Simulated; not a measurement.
# Ca2Au4Ge4, a composed functional: a self-consistent calculation at fixed positions

Program: an electronic-structure code (development build), plane waves with its own PAW datasets. The cell is disordered. It was generated, and needn't be a real material.

## Input

Lengths are in Å, energies in eV and positions fractional. Keys for the starting density, mixing and convergence are left out.

```yaml
crystal:
  lattice:
    - [6.020671, -0.134772, 0.473201]
    - [-0.835874, 5.273785, 4.077114]
    - [-1.471916, -1.422541, 5.154784]
  atoms:
    - { symbol: Ca, position: [0.819778, 0.066013, 0.043636] }
    - { symbol: Ca, position: [0.343249, 0.212136, 0.084805] }
    - { symbol: Au, position: [0.181549, 0.746116, 0.393391] }
    - { symbol: Au, position: [0.116361, 0.040682, 0.686985] }
    - { symbol: Au, position: [0.667325, 0.970171, 0.559367] }
    - { symbol: Au, position: [0.80033, 0.555338, 0.644426] }
    - { symbol: Ge, position: [0.656444, 0.569304, 0.069872] }
    - { symbol: Ge, position: [0.029215, 0.401696, 0.301163] }
    - { symbol: Ge, position: [0.453632, 0.315284, 0.549241] }
    - { symbol: Ge, position: [0.1896, 0.638114, 0.901386] }
kpoints:
  mp_grid: { grid: [3, 3, 4], shift: [0.0, 0.0, 0.0] }
magnetization:
  spin_polarized: false
scf:
  occupations: { method: fermi_dirac, width: 0.0211 }
  lower_state_search: "off"
hamiltonian:
  pseudopotentials: { kind: paw }
  xc: { exchange: { b88: 0.72, rpw86: 0.28 }, correlation: lda }
basis:
  ecutwfc: 420
```

## Result

- Free energy: -74257.6318 eV per cell, -7425.7632 eV per atom (its zero depends on the PAW datasets)
- Energy extrapolated to zero smearing: -74257.6284 eV per cell
- Valence electrons: 152
- k-points at the start of the run: 19
- Spin: not polarised

Electrons near each atom are the smooth valence density's integral over a sphere (radii in Å: Ca 1.40, Au 1.40, Ge 1.40). The spheres may overlap, only waves up to 11 Å⁻¹ are summed, and the values aren't ionic charges.

| Atom | Electrons |
|---|---|
| Ca 1 | 8.55 |
| Ca 2 | 8.68 |
| Au 3 | 17.94 |
| Au 4 | 18.07 |
| Au 5 | 17.94 |
| Au 6 | 17.99 |
| Ge 7 | 12.89 |
| Ge 8 | 13.19 |
| Ge 9 | 13.01 |
| Ge 10 | 13.07 |

Long-wave Fourier components of the smooth valence density, as its integral over the cell times exp(-iG·r), in electrons:

| h k l | d, Å | Re | Im |
|---|---|---|---|
| 0 1 0 | 6.168 | -8.65 | 5.98 |
| 1 0 0 | 5.934 | 13.1 | -2.46 |
| 0 0 1 | 5.026 | -23.5 | 11.1 |
| 0 1 1 | 4.943 | -13.9 | 11.7 |
| 1 -1 0 | 4.325 | -1.38 | -14.5 |
| 1 1 0 | 4.229 | -0.48 | 6.15 |
| 1 0 -1 | 4.186 | 6.11 | -1.14 |
| 1 -1 -1 | 4.182 | -4.41 | -7.11 |
| 1 0 1 | 3.560 | -6.93 | -1.86 |
| 1 1 1 | 3.503 | 11.1 | -4.70 |
| 0 1 -1 | 3.318 | -7.13 | -11.2 |
| 0 2 1 | 3.247 | 15.0 | -5.77 |
| 0 2 0 | 3.084 | 18.9 | -17.2 |
| 1 1 -1 | 3.021 | 4.53 | -10.5 |

This state isn't known to be the ground state.
